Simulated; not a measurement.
# Pd6Nd2, a composed functional: a self-consistent calculation at fixed positions

Program: an electronic-structure code (development build), plane waves with its own PAW datasets. The cell is a known structure type with other elements put in, at an estimated volume. It was generated, and needn't be a real material.

## Input

Lengths are in Å, energies in eV and positions fractional. Keys for the starting density, mixing and convergence are left out.

```yaml
crystal:
  lattice:
    - [3.59377656, 0.0, 0.0]
    - [1.79688778, -10.68608866, 0.0]
    - [0.0, 0.0, -3.60700429]
  atoms:
    - { symbol: Pd, position: [0.99632, 0.85936, 0.25] }
    - { symbol: Pd, position: [0.85568, 0.14064, 0.75] }
    - { symbol: Pd, position: [0.21561, 0.40898, 0.75] }
    - { symbol: Pd, position: [0.62459, 0.59102, 0.25] }
    - { symbol: Nd, position: [0.08919, 0.66162, 0.75] }
    - { symbol: Nd, position: [0.75081, 0.33838, 0.25] }
    - { symbol: Pd, position: [0.35028, 0.14104, 0.25] }
    - { symbol: Pd, position: [0.49132, 0.85896, 0.75] }
kpoints:
  mp_grid: { grid: [5, 2, 5], shift: [0.5, 0.0, 0.0] }
magnetization:
  spin_polarized: false
scf:
  occupations: { method: fermi_dirac, width: 0.0391 }
  lower_state_search: standard
hamiltonian:
  pseudopotentials: { kind: paw }
  xc: { exchange: r2scan, correlation: pbesol }
basis:
  ecutwfc: 500
```

## Result

- Free energy: -56669.9373 eV per cell, -7083.7422 eV per atom (its zero depends on the PAW datasets)
- Energy extrapolated to zero smearing: -56669.8855 eV per cell
- Valence electrons: 136
- k-points at the start of the run: 18
- Spin: not polarised

Electrons near each atom are the smooth valence density's integral over a sphere (radii in Å: Pd 1.40, Nd 1.40). The spheres may overlap, only waves up to 11 Å⁻¹ are summed, and the values aren't ionic charges.

| Atom | Electrons |
|---|---|
| Pd 1 | 17.52 |
| Pd 2 | 17.51 |
| Pd 3 | 17.65 |
| Pd 4 | 17.65 |
| Nd 5 | 12.03 |
| Nd 6 | 12.03 |
| Pd 7 | 17.51 |
| Pd 8 | 17.51 |

Long-wave Fourier components of the smooth valence density, as its integral over the cell times exp(-iG·r), in electrons:

| h k l | d, Å | Re | Im |
|---|---|---|---|
| 0 1 0 | 10.686 | 1.06 | 0.00 |
| 0 2 0 | 5.343 | -8.98 | 0.00 |
| 0 3 0 | 3.562 | -27.0 | 0.00 |
| 1 0 0 | 3.544 | 0.58 | -0.56 |
| 1 1 0 | 3.544 | 0.58 | -0.56 |
| 0 1 1 | 3.418 | 0.94 | 0.00 |
| 0 1 -1 | 3.418 | -0.94 | 0.00 |
| 1 2 0 | 3.209 | 4.03 | 1.98 |
| 1 -1 0 | 3.209 | 4.03 | 1.98 |
| 0 2 1 | 2.990 | -9.50 | 0.00 |
| 0 2 -1 | 2.990 | 9.50 | 0.00 |
| 1 3 0 | 2.751 | -13.2 | -6.74 |
| 1 -2 0 | 2.751 | -13.2 | -6.75 |
| 0 4 0 | 2.671 | -59.3 | 0.00 |

This state isn't known to be the ground state.
